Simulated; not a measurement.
# Ir2Y2, r2SCAN with spin-orbit coupling: a self-consistent calculation at fixed positions

Program: an electronic-structure code (development build), plane waves with its own PAW datasets. The cell is a known structure type with other elements put in, at an estimated volume. It was generated, and needn't be a real material.

## Input

Lengths are in Å, energies in eV and positions fractional. Keys for the starting density, mixing and convergence are left out.

```yaml
crystal:
  lattice:
    - [4.966466, 0.0, 0.0]
    - [0.0, 3.078941, 0.0]
    - [0.0, 0.0, 5.366952]
  atoms:
    - { symbol: Ir, position: [0.25, 0.5, 0.667] }
    - { symbol: Ir, position: [0.75, 0.5, 0.333] }
    - { symbol: "Y", position: [0.25, 0.0, 0.167] }
    - { symbol: "Y", position: [0.75, 0.0, 0.833] }
kpoints:
  mp_grid: { grid: [4, 6, 4], shift: [0.5, 0.5, 0.5] }
magnetization:
  noncollinear: true
  spin_orbit: true
scf:
  occupations: { method: fermi_dirac }
hamiltonian:
  pseudopotentials: { kind: paw_fr }
  xc: r2scan
basis:
  ecutwfc: 500
```

## Result

- Free energy: -31559.8395 eV per cell, -7889.9599 eV per atom (its zero depends on the PAW datasets)
- Energy extrapolated to zero smearing: -31559.7918 eV per cell
- Valence electrons: 56
- k-points at the start of the run: 12
- Spin: spinor wavefunctions, with every site's spin moment under 0.01 μB

Electrons near each atom are the smooth valence density's integral over a sphere (radii in Å: Ir 1.40, Y 1.40). The spheres may overlap, only waves up to 11 Å⁻¹ are summed, and the values aren't ionic charges.

| Atom | Electrons |
|---|---|
| Ir 1 | 15.87 |
| Ir 2 | 15.87 |
| Y 3 | 9.00 |
| Y 4 | 9.00 |

Long-wave Fourier components of the smooth valence density, as the integral over the cell of the density times exp(-iG·r), in electrons:

| h k l | d, Å | Re | Im |
|---|---|---|---|
| 0 0 1 | 5.367 | -5.91 | 0.00 |
| 1 0 1 | 3.645 | 9.43 | 0.00 |
| 1 0 -1 | 3.645 | -9.43 | 0.00 |
| 0 1 0 | 3.079 | -9.73 | 0.00 |
| 0 0 2 | 2.683 | -13.6 | 0.00 |
| 0 1 1 | 2.671 | 13.1 | 0.00 |
| 0 1 -1 | 2.671 | 13.1 | 0.00 |
| 2 0 0 | 2.483 | -24.0 | 0.00 |
| 1 0 2 | 2.361 | -19.2 | 0.00 |
| 1 0 -2 | 2.361 | 19.2 | 0.00 |
| 1 1 1 | 2.352 | -19.4 | 0.00 |
| 1 1 -1 | 2.352 | 19.4 | 0.00 |
| 1 -1 1 | 2.352 | -19.4 | 0.00 |
| 1 -1 -1 | 2.352 | 19.4 | 0.00 |

This state isn't known to be the ground state.
